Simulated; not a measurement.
# Sb3Ni3Sm3, PBE: a self-consistent calculation at fixed positions

Program: an electronic-structure code (development build), plane waves with its own PAW datasets. The cell is a known structure type with other elements put in, at an estimated volume. It was generated, and needn't be a real material.

## Input

Lengths are in Å, energies in eV and positions fractional. Keys for the starting density, mixing and convergence are left out.

```yaml
crystal:
  lattice:
    - [3.78810156, 6.56118053, 0.0]
    - [-3.78810156, 6.56118053, 0.0]
    - [0.0, 0.0, 4.01061744]
  atoms:
    - { symbol: Sb, position: [0.74758, 0.25242, 0.0], spin: 0.0 }
    - { symbol: Sb, position: [0.25242, 0.0, 0.0], spin: 0.0 }
    - { symbol: Sb, position: [0.0, 0.74758, 0.0], spin: 0.0 }
    - { symbol: Ni, position: [0.0, 0.0, 0.5], spin: 2.0 }
    - { symbol: Ni, position: [0.3333, 0.3334, 0.0], spin: 2.0 }
    - { symbol: Ni, position: [0.6667, 0.6666, 0.0], spin: 2.0 }
    - { symbol: Sm, position: [0.40915, 0.59085, 0.5], spin: 5.0 }
    - { symbol: Sm, position: [0.59085, 0.0, 0.5], spin: 5.0 }
    - { symbol: Sm, position: [0.0, 0.40915, 0.5], spin: 5.0 }
kpoints:
  mp_grid: { grid: [3, 3, 5], shift: [0.0, 0.0, 0.5] }
magnetization:
  spin_polarized: true
scf:
  occupations: { method: fermi_dirac }
hamiltonian:
  pseudopotentials: { kind: paw }
  xc: pbe
basis:
  ecutwfc: 420
```

## Result

- Free energy: -61711.8071 eV per cell, -6856.8675 eV per atom (its zero depends on the PAW datasets)
- Energy extrapolated to zero smearing: -61711.4045 eV per cell
- Valence electrons: 147
- k-points at the start of the run: 23 (the crystal's symmetry wasn't imposed)
- Spin: collinear
- Total spin moment of the cell: about 17.3 μB

Electrons near each atom are the smooth valence density's integral over a sphere (radii in Å: Sb 1.40, Ni 1.38, Sm 1.40). The spheres may overlap, only waves up to 11 Å⁻¹ are summed, and the values aren't ionic charges. The spin moments are the program's own, from other spheres that don't overlap.

| Atom | Electrons | Spin moment, μB |
|---|---|---|
| Sb 1 | 13.16 | -0.01 |
| Sb 2 | 13.16 | -0.01 |
| Sb 3 | 13.16 | -0.01 |
| Ni 4 | 17.56 | 0.10 |
| Ni 5 | 17.45 | -0.13 |
| Ni 6 | 17.45 | -0.13 |
| Sm 7 | 13.78 | 5.58 |
| Sm 8 | 13.78 | 5.58 |
| Sm 9 | 13.78 | 5.58 |

Long-wave Fourier components of the smooth valence density, as its integral over the cell times exp(-iG·r), in electrons:

| h k l | d, Å | Re | Im |
|---|---|---|---|
| 1 0 0 | 6.561 | 3.39 | 0.00 |
| 0 1 0 | 6.561 | 3.37 | 0.00 |
| 1 1 0 | 6.561 | 3.39 | 0.00 |
| 0 0 1 | 4.011 | 14.9 | 0.00 |
| 1 -1 0 | 3.788 | 20.8 | -0.28 |
| 2 1 0 | 3.788 | 20.8 | 0.28 |
| 1 2 0 | 3.788 | 20.8 | -0.28 |
| 0 1 1 | 3.422 | -12.8 | 0.00 |
| 0 1 -1 | 3.422 | -12.7 | 0.00 |
| 1 0 1 | 3.422 | -12.7 | 0.00 |
| 1 0 -1 | 3.422 | -12.7 | 0.00 |
| 1 1 1 | 3.422 | -12.7 | 0.00 |
| 1 1 -1 | 3.422 | -12.7 | 0.00 |
| 2 0 0 | 3.281 | 7.76 | 0.00 |

This state isn't known to be the ground state. An open f shell has many self-consistent states, and a run often ends in a higher one.
